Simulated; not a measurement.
# Mo2Rh6, r2SCAN: a self-consistent calculation at fixed positions

Program: an electronic-structure code (development build), plane waves with its own PAW datasets. The cell matches entry 1523677 of the Crystallography Open Database, at 1.031 times its volume per atom.

## Input

Lengths are in Å, energies in eV and positions fractional. Keys for the starting density, mixing and convergence are left out.

```yaml
crystal:
  lattice:
    - [2.756223, 4.773913, 0.0]
    - [-2.756223, 4.773913, 0.0]
    - [0.0, 0.0, 4.395004]
  atoms:
    - { symbol: Mo, position: [0.3333, 0.3334, 0.25] }
    - { symbol: Mo, position: [0.6666, 0.6667, 0.75] }
    - { symbol: Rh, position: [0.833, 0.833, 0.25] }
    - { symbol: Rh, position: [0.167, 0.666, 0.75] }
    - { symbol: Rh, position: [0.334, 0.833, 0.25] }
    - { symbol: Rh, position: [0.167, 0.167, 0.75] }
    - { symbol: Rh, position: [0.833, 0.334, 0.25] }
    - { symbol: Rh, position: [0.666, 0.167, 0.75] }
kpoints:
  mp_grid: { grid: [4, 4, 4], shift: [0.0, 0.0, 0.0] }
magnetization:
  spin_polarized: false
scf:
  occupations: { method: fermi_dirac }
  lower_state_search: "off"
hamiltonian:
  pseudopotentials: { kind: paw }
  xc: r2scan
basis:
  ecutwfc: 500
```

## Result

- Free energy: -48428.9696 eV per cell, -6053.6212 eV per atom (its zero depends on the PAW datasets)
- Energy extrapolated to zero smearing: -48428.8655 eV per cell
- Valence electrons: 130
- k-points at the start of the run: 21
- Spin: not polarised

Electrons near each atom are the smooth valence density's integral over a sphere (radii in Å: Mo 1.40, Rh 1.40). The spheres may overlap, only waves up to 11 Å⁻¹ are summed, and the values aren't ionic charges.

| Atom | Electrons |
|---|---|
| Mo 1 | 12.63 |
| Mo 2 | 12.63 |
| Rh 3 | 16.46 |
| Rh 4 | 16.46 |
| Rh 5 | 16.46 |
| Rh 6 | 16.46 |
| Rh 7 | 16.46 |
| Rh 8 | 16.46 |

Long-wave Fourier components of the smooth valence density, as the integral over the cell of the density times exp(-iG·r), in electrons:

| h k l | d, Å | Re | Im |
|---|---|---|---|
| 0 1 0 | 4.774 | 2.98 | 0.00 |
| 1 0 0 | 4.774 | 2.98 | 0.00 |
| 1 1 0 | 4.774 | 2.99 | 0.00 |
| 0 1 1 | 3.233 | 5.53 | 0.00 |
| 0 1 -1 | 3.233 | -5.53 | 0.00 |
| 1 0 1 | 3.233 | 5.53 | 0.00 |
| 1 0 -1 | 3.233 | -5.53 | 0.00 |
| 1 1 1 | 3.233 | -5.53 | 0.00 |
| 1 1 -1 | 3.233 | 5.53 | 0.00 |
| 1 -1 0 | 2.756 | -5.91 | 0.01 |
| 1 2 0 | 2.756 | -5.91 | 0.00 |
| 2 1 0 | 2.756 | -5.91 | 0.00 |
| 0 2 0 | 2.387 | -31.1 | 0.00 |
| 2 0 0 | 2.387 | -31.1 | 0.00 |

This state isn't known to be the ground state.
